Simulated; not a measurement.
# Al2HgS4, PBEsol: a self-consistent calculation at fixed positions

Program: an electronic-structure code (development build), plane waves with its own PAW datasets. The cell is strained, with displaced atoms. It was generated, and needn't be a real material.

## Input

Lengths are in Å, energies in eV and positions fractional. Keys for the starting density, mixing and convergence are left out.

```yaml
crystal:
  lattice:
    - [0.118564, 5.550157, 0.045489]
    - [5.693074, 0.118564, -0.015144]
    - [2.919975, 2.791839, -5.225002]
  atoms:
    - { symbol: Al, position: [0.529962, 0.536567, 0.982248] }
    - { symbol: Hg, position: [0.987961, 0.010003, 0.972043] }
    - { symbol: Al, position: [0.758156, 0.260118, 0.479428] }
    - { symbol: S, position: [0.380204, 0.424071, 0.716747] }
    - { symbol: S, position: [0.580249, 0.112271, 0.263292] }
    - { symbol: S, position: [0.852148, 0.873887, 0.720313] }
    - { symbol: S, position: [0.155323, 0.631467, 0.236061] }
kpoints:
  mp_grid: { grid: [4, 4, 4], shift: [0.0, 0.0, 0.0] }
magnetization:
  spin_polarized: false
scf:
  occupations: { method: gaussian, width: 0.0753 }
  lower_state_search: "off"
hamiltonian:
  pseudopotentials: { kind: paw }
  xc: pbesol
basis:
  ecutwfc: 420
```

## Result

- Free energy: -18261.4429 eV per cell, -2608.7776 eV per atom (its zero depends on the PAW datasets)
- Energy extrapolated to zero smearing: -18261.4429 eV per cell
- Valence electrons: 50
- k-points at the start of the run: 36
- Spin: not polarised

Electrons near each atom are the smooth valence density's integral over a sphere (radii in Å: Al 1.40, Hg 1.40, S 1.32). The spheres may overlap, only waves up to 11 Å⁻¹ are summed, and the values aren't ionic charges.

| Atom | Electrons |
|---|---|
| Al 1 | 2.35 |
| Hg 2 | 18.62 |
| Al 3 | 2.03 |
| S 4 | 5.22 |
| S 5 | 5.28 |
| S 6 | 5.50 |
| S 7 | 5.33 |

Long-wave Fourier components of the smooth valence density, as its integral over the cell times exp(-iG·r), in electrons:

| h k l | d, Å | Re | Im |
|---|---|---|---|
| 0 0 1 | 5.240 | 14.8 | 2.78 |
| 0 1 1 | 5.012 | 13.8 | 2.67 |
| 0 1 0 | 4.988 | 14.5 | -0.65 |
| 1 0 0 | 4.936 | 13.0 | 1.88 |
| 1 0 1 | 4.869 | 13.2 | 3.03 |
| 1 1 1 | 4.058 | 14.9 | 2.20 |
| 1 -1 0 | 3.890 | 14.6 | 3.40 |
| 1 1 0 | 3.220 | 14.5 | 11.3 |
| 1 1 2 | 3.196 | 15.5 | -6.57 |
| 1 -1 -1 | 3.147 | 14.1 | -11.7 |
| 1 -1 1 | 3.100 | 10.8 | 14.7 |
| 0 1 2 | 2.985 | 12.5 | 3.30 |
| 1 0 -1 | 2.978 | 13.6 | -2.21 |
| 0 1 -1 | 2.969 | 12.0 | -1.69 |

This state isn't known to be the ground state.
